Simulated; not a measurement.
# Cr2O8Nd2, PBE: a self-consistent calculation at fixed positions

Program: an electronic-structure code (development build), plane waves with its own PAW datasets. The cell matches entry 1521239 of the Crystallography Open Database, at 0.964 times its volume per atom.

## Input

Lengths are in Å, energies in eV and positions fractional. Keys for the starting density, mixing and convergence are left out.

```yaml
crystal:
  lattice:
    - [-3.60774724, 3.60774724, 3.15782832]
    - [3.60774724, -3.60774724, 3.15782832]
    - [3.60774724, 3.60774724, -3.15782832]
  atoms:
    - { symbol: Cr, position: [0.625, 0.375, 0.25], spin: 3.0 }
    - { symbol: Cr, position: [0.375, 0.625, 0.75], spin: 3.0 }
    - { symbol: O, position: [0.636, 0.21, 0.426] }
    - { symbol: O, position: [0.21, 0.284, 0.574] }
    - { symbol: O, position: [0.284, 0.21, 0.074] }
    - { symbol: O, position: [0.21, 0.636, 0.926] }
    - { symbol: O, position: [0.364, 0.79, 0.574] }
    - { symbol: O, position: [0.79, 0.364, 0.074] }
    - { symbol: O, position: [0.716, 0.79, 0.926] }
    - { symbol: O, position: [0.79, 0.716, 0.426] }
    - { symbol: Nd, position: [0.875, 0.125, 0.75], spin: 3.0 }
    - { symbol: Nd, position: [0.125, 0.875, 0.25], spin: 3.0 }
kpoints:
  mp_grid: { grid: [4, 4, 4], shift: [0.5, 0.5, 0.5] }
magnetization:
  spin_polarized: true
scf:
  occupations: { method: fermi_dirac }
hamiltonian:
  pseudopotentials: { kind: paw }
  xc: pbe
basis:
  ecutwfc: 420
```

## Result

- Free energy: -25967.7480 eV per cell, -2163.9790 eV per atom (its zero depends on the PAW datasets)
- Energy extrapolated to zero smearing: -25967.5975 eV per cell
- Valence electrons: 104
- k-points at the start of the run: 32 (the crystal's symmetry wasn't imposed)
- Spin: collinear
- Total spin moment of the cell: about 8.0 μB

Electrons near each atom are the smooth valence density's integral over a sphere (radii in Å: Cr 1.40, O 0.95, Nd 1.40). The spheres may overlap, only waves up to 11 Å⁻¹ are summed, and the values aren't ionic charges. The spin moments are the program's own, from other spheres that don't overlap.

| Atom | Electrons | Spin moment, μB |
|---|---|---|
| Cr 1 | 16.99 | 0.59 |
| Cr 2 | 16.99 | 0.59 |
| O 3 | 5.78 | -0.01 |
| O 4 | 5.78 | -0.01 |
| O 5 | 5.78 | -0.01 |
| O 6 | 5.78 | -0.01 |
| O 7 | 5.78 | -0.01 |
| O 8 | 5.78 | -0.01 |
| O 9 | 5.78 | -0.01 |
| O 10 | 5.78 | -0.01 |
| Nd 11 | 11.57 | 3.01 |
| Nd 12 | 11.57 | 3.01 |

Long-wave Fourier components of the smooth valence density, as its integral over the cell times exp(-iG·r), in electrons:

| h k l | d, Å | Re | Im |
|---|---|---|---|
| 0 1 0 | 4.752 | -6.26 | 0.00 |
| 0 1 -1 | 4.752 | 6.26 | 0.00 |
| 1 0 0 | 4.752 | -6.26 | 0.00 |
| 1 0 -1 | 4.752 | -6.26 | 0.00 |
| 1 -1 1 | 3.608 | -44.4 | 0.00 |
| 1 -1 -1 | 3.608 | 44.4 | 0.00 |
| 0 1 1 | 2.873 | -14.0 | 0.00 |
| 0 1 -2 | 2.873 | 14.0 | 0.00 |
| 1 0 1 | 2.873 | 14.0 | 0.00 |
| 1 0 -2 | 2.873 | 14.0 | 0.00 |
| 1 -2 0 | 2.873 | 14.0 | 0.00 |
| 1 -2 1 | 2.873 | 14.0 | 0.00 |
| 2 -1 0 | 2.873 | 14.0 | 0.00 |
| 2 -1 -1 | 2.873 | -14.0 | 0.00 |

This state isn't known to be the ground state. An open f shell has many self-consistent states, and a run often ends in a higher one.
